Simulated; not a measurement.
# Li4Co2As2S8, r2SCAN: a self-consistent calculation at fixed positions

Program: an electronic-structure code (development build), plane waves with its own PAW datasets. The cell is a known structure type with other elements put in, at an estimated volume. It was generated, and needn't be a real material.

## Input

Lengths are in Å, energies in eV and positions fractional. Keys for the starting density, mixing and convergence are left out.

```yaml
crystal:
  lattice:
    - [6.205391, 0.0, 0.0]
    - [0.0, 6.57244, 0.0]
    - [0.001624, 0.0, 7.767891]
  atoms:
    - { symbol: Li, position: [0.296, 0.1626, 0.447] }
    - { symbol: Li, position: [0.796, 0.8374, 0.947] }
    - { symbol: Li, position: [0.308, 0.66, 0.207] }
    - { symbol: Li, position: [0.808, 0.34, 0.707] }
    - { symbol: Co, position: [0.7995, 0.32729, 0.2065] }
    - { symbol: Co, position: [0.2995, 0.67271, 0.7065] }
    - { symbol: As, position: [0.29901, 0.17253, 0.95221] }
    - { symbol: As, position: [0.79901, 0.82747, 0.45221] }
    - { symbol: S, position: [0.4287, 0.3297, 0.1985] }
    - { symbol: S, position: [0.9287, 0.6703, 0.6985] }
    - { symbol: S, position: [0.9231, 0.183, 0.9564] }
    - { symbol: S, position: [0.4231, 0.817, 0.4564] }
    - { symbol: S, position: [0.4177, 0.837, 0.9502] }
    - { symbol: S, position: [0.9177, 0.163, 0.4502] }
    - { symbol: S, position: [0.424, 0.342, 0.7082] }
    - { symbol: S, position: [0.924, 0.658, 0.2082] }
kpoints:
  mp_grid: { grid: [3, 3, 3], shift: [0.0, 0.0, 0.5] }
magnetization:
  spin_polarized: false
scf:
  occupations: { method: cold, width: 0.0546 }
  lower_state_search: "off"
hamiltonian:
  pseudopotentials: { kind: paw }
  xc: r2scan
basis:
  ecutwfc: 500
```

## Result

- Free energy: -28067.1752 eV per cell, -1754.1985 eV per atom (its zero depends on the PAW datasets)
- Energy extrapolated to zero smearing: -28067.1730 eV per cell
- Valence electrons: 124
- k-points at the start of the run: 10
- Spin: not polarised

Electrons near each atom are the smooth valence density's integral over a sphere (radii in Å: Li 1.40, Co 1.39, As 1.40, S 1.32). The spheres may overlap, only waves up to 11 Å⁻¹ are summed, and the values aren't ionic charges.

| Atom | Electrons |
|---|---|
| Li 1 | 2.95 |
| Li 2 | 2.95 |
| Li 3 | 3.09 |
| Li 4 | 3.09 |
| Co 5 | 16.61 |
| Co 6 | 16.61 |
| As 7 | 14.11 |
| As 8 | 14.11 |
| S 9 | 5.37 |
| S 10 | 5.37 |
| S 11 | 5.37 |
| S 12 | 5.37 |
| S 13 | 5.36 |
| S 14 | 5.36 |
| S 15 | 5.33 |
| S 16 | 5.33 |

Long-wave Fourier components of the smooth valence density, as its integral over the cell times exp(-iG·r), in electrons:

| h k l | d, Å | Re | Im |
|---|---|---|---|
| 0 1 0 | 6.572 | -3.21 | 0.00 |
| 0 1 1 | 5.017 | -16.8 | -24.6 |
| 0 1 -1 | 5.017 | 16.8 | -24.6 |
| 1 0 1 | 4.849 | 25.0 | -21.4 |
| 1 0 -1 | 4.848 | -33.3 | -2.99 |
| 1 1 0 | 4.512 | 4.85 | -1.89 |
| 1 -1 0 | 4.512 | -4.85 | 1.89 |
| 1 1 1 | 3.902 | -11.5 | -8.48 |
| 1 -1 1 | 3.902 | -11.5 | -8.48 |
| 1 1 -1 | 3.901 | 3.95 | -13.4 |
| 1 -1 -1 | 3.901 | 3.95 | -13.4 |
| 0 0 2 | 3.884 | -5.58 | -1.27 |
| 0 1 2 | 3.344 | 32.2 | 21.0 |
| 0 1 -2 | 3.344 | 32.2 | -21.0 |

This state isn't known to be the ground state.
